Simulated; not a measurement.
# SnO2La2, HSE06: a self-consistent calculation at fixed positions

Program: an electronic-structure code (development build), plane waves with its own PAW datasets. The cell is a known structure type with other elements put in, at an estimated volume. It was generated, and needn't be a real material.

## Input

Lengths are in Å, energies in eV and positions fractional. Keys for the starting density, mixing and convergence are left out.

```yaml
crystal:
  lattice:
    - [0.0, 4.033931, 0.0]
    - [4.033931, 0.0, 0.0]
    - [2.016966, 2.016966, -6.406389]
  atoms:
    - { symbol: Sn, position: [0.0, 0.0, 0.0] }
    - { symbol: O, position: [0.25, 0.75, 0.5] }
    - { symbol: O, position: [0.75, 0.25, 0.5] }
    - { symbol: La, position: [0.34175, 0.34175, 0.3165] }
    - { symbol: La, position: [0.65825, 0.65825, 0.6835] }
kpoints:
  mp_grid: { grid: [3, 3, 2], shift: [0, 0, 0] }
magnetization:
  spin_polarized: false
scf:
  occupations: { method: fermi_dirac }
hamiltonian:
  pseudopotentials: { kind: paw }
  xc: hse06
basis:
  ecutwfc: 420
```

## Result

The hybrid ran on the mesh above. Its free energy and density were then corrected to a 5×5×3 mesh, by adding the change that a PBE run showed between the two meshes.

- Free energy: -19679.1920 eV per cell, -3935.8384 eV per atom (its zero depends on the PAW datasets)
- Valence electrons: 48
- k-points at the start of the run: 8
- Spin: not polarised

Electrons near each atom are the smooth valence density's integral over a sphere (radii in Å: Sn 1.40, O 0.95, La 1.40). The spheres may overlap, only waves up to 11 Å⁻¹ are summed, and the values aren't ionic charges.

| Atom | Electrons |
|---|---|
| Sn 1 | 12.24 |
| O 2 | 5.78 |
| O 3 | 5.78 |
| La 4 | 8.31 |
| La 5 | 8.31 |

Long-wave Fourier components of the smooth valence density, as its integral over the cell times exp(-iG·r), in electrons:

| h k l | d, Å | Re | Im |
|---|---|---|---|
| 0 0 1 | 6.406 | -6.15 | 0.00 |
| 0 1 0 | 3.848 | 3.66 | 0.00 |
| 0 1 1 | 3.848 | 3.66 | 0.00 |
| 1 0 0 | 3.848 | 3.66 | 0.00 |
| 1 0 1 | 3.848 | 3.66 | 0.00 |
| 0 0 2 | 3.203 | 12.1 | 0.00 |
| 0 1 2 | 2.933 | 15.6 | 0.00 |
| 0 1 -1 | 2.933 | 15.6 | 0.00 |
| 1 0 2 | 2.933 | 15.6 | 0.00 |
| 1 0 -1 | 2.933 | 15.6 | 0.00 |
| 1 1 1 | 2.852 | 6.23 | 0.00 |
| 1 -1 0 | 2.852 | 6.23 | 0.00 |
| 1 1 0 | 2.606 | 12.8 | 0.00 |
| 1 1 2 | 2.606 | 12.8 | 0.00 |

This state isn't known to be the ground state.
